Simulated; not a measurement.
# Rb2Al2Cu2S6, PBE: a self-consistent calculation at fixed positions

Program: an electronic-structure code (development build), plane waves with its own PAW datasets. The cell is a known structure type with other elements put in, then strained and with its atoms displaced. It was generated, and needn't be a real material.

## Input

Lengths are in Å, energies in eV and positions fractional. Keys for the starting density, mixing and convergence are left out.

```yaml
crystal:
  lattice:
    - [3.904001, 0.099024, 0.139197]
    - [1.773254, -7.020795, 0.001192]
    - [-0.359329, -0.097828, -10.143458]
  atoms:
    - { symbol: Rb, position: [0.7402, 0.532338, 0.753407] }
    - { symbol: Rb, position: [0.272894, 0.504975, 0.256924] }
    - { symbol: Al, position: [0.954662, 0.033453, 0.00682] }
    - { symbol: Al, position: [0.950203, 0.986579, 0.519207] }
    - { symbol: Cu, position: [0.508087, 0.089591, 0.755955] }
    - { symbol: Cu, position: [0.551776, 0.897077, 0.273169] }
    - { symbol: S, position: [0.047995, 0.882182, 0.729383] }
    - { symbol: S, position: [0.963627, 0.115551, 0.264275] }
    - { symbol: S, position: [0.411748, 0.224636, 0.945855] }
    - { symbol: S, position: [0.632816, 0.722773, 0.42988] }
    - { symbol: S, position: [0.625438, 0.741769, 0.053413] }
    - { symbol: S, position: [0.425654, 0.244867, 0.5487] }
kpoints:
  mp_grid: { grid: [5, 3, 2], shift: [0.5, 0.0, 0.5] }
magnetization:
  spin_polarized: false
scf:
  occupations: { method: fermi_dirac }
  lower_state_search: "off"
hamiltonian:
  pseudopotentials: { kind: paw }
  xc: pbe
basis:
  ecutwfc: 420
```

## Result

- Free energy: -26279.1078 eV per cell, -2189.9257 eV per atom (its zero depends on the PAW datasets)
- Energy extrapolated to zero smearing: -26278.9518 eV per cell
- Valence electrons: 98
- k-points at the start of the run: 15
- Spin: not polarised

Electrons near each atom are the smooth valence density's integral over a sphere (radii in Å: Rb 1.40, Al 1.40, Cu 1.40, S 1.32). The spheres may overlap, only waves up to 11 Å⁻¹ are summed, and the values aren't ionic charges.

| Atom | Electrons |
|---|---|
| Rb 1 | 7.47 |
| Rb 2 | 7.51 |
| Al 3 | 1.75 |
| Al 4 | 1.89 |
| Cu 5 | 18.70 |
| Cu 6 | 18.79 |
| S 7 | 5.39 |
| S 8 | 5.22 |
| S 9 | 5.41 |
| S 10 | 5.49 |
| S 11 | 5.15 |
| S 12 | 5.24 |

Long-wave Fourier components of the smooth valence density, as its integral over the cell times exp(-iG·r), in electrons:

| h k l | d, Å | Re | Im |
|---|---|---|---|
| 0 0 1 | 10.123 | -3.25 | -0.35 |
| 0 1 0 | 7.063 | 26.3 | 2.83 |
| 0 1 1 | 5.838 | 17.8 | -0.07 |
| 0 1 -1 | 5.748 | -19.8 | -4.04 |
| 0 0 2 | 5.062 | -38.5 | 7.01 |
| 0 1 2 | 4.147 | -19.9 | 0.44 |
| 0 1 -2 | 4.082 | -17.0 | -6.18 |
| 1 0 0 | 3.802 | -34.8 | 8.02 |
| 1 1 0 | 3.706 | -28.4 | 4.76 |
| 1 0 -1 | 3.648 | 2.12 | 0.12 |
| 1 1 -1 | 3.553 | 10.8 | -0.79 |
| 0 2 0 | 3.531 | 9.45 | -4.30 |
| 1 0 1 | 3.476 | -0.43 | -1.29 |
| 1 1 1 | 3.412 | -10.3 | 0.99 |

This state isn't known to be the ground state.
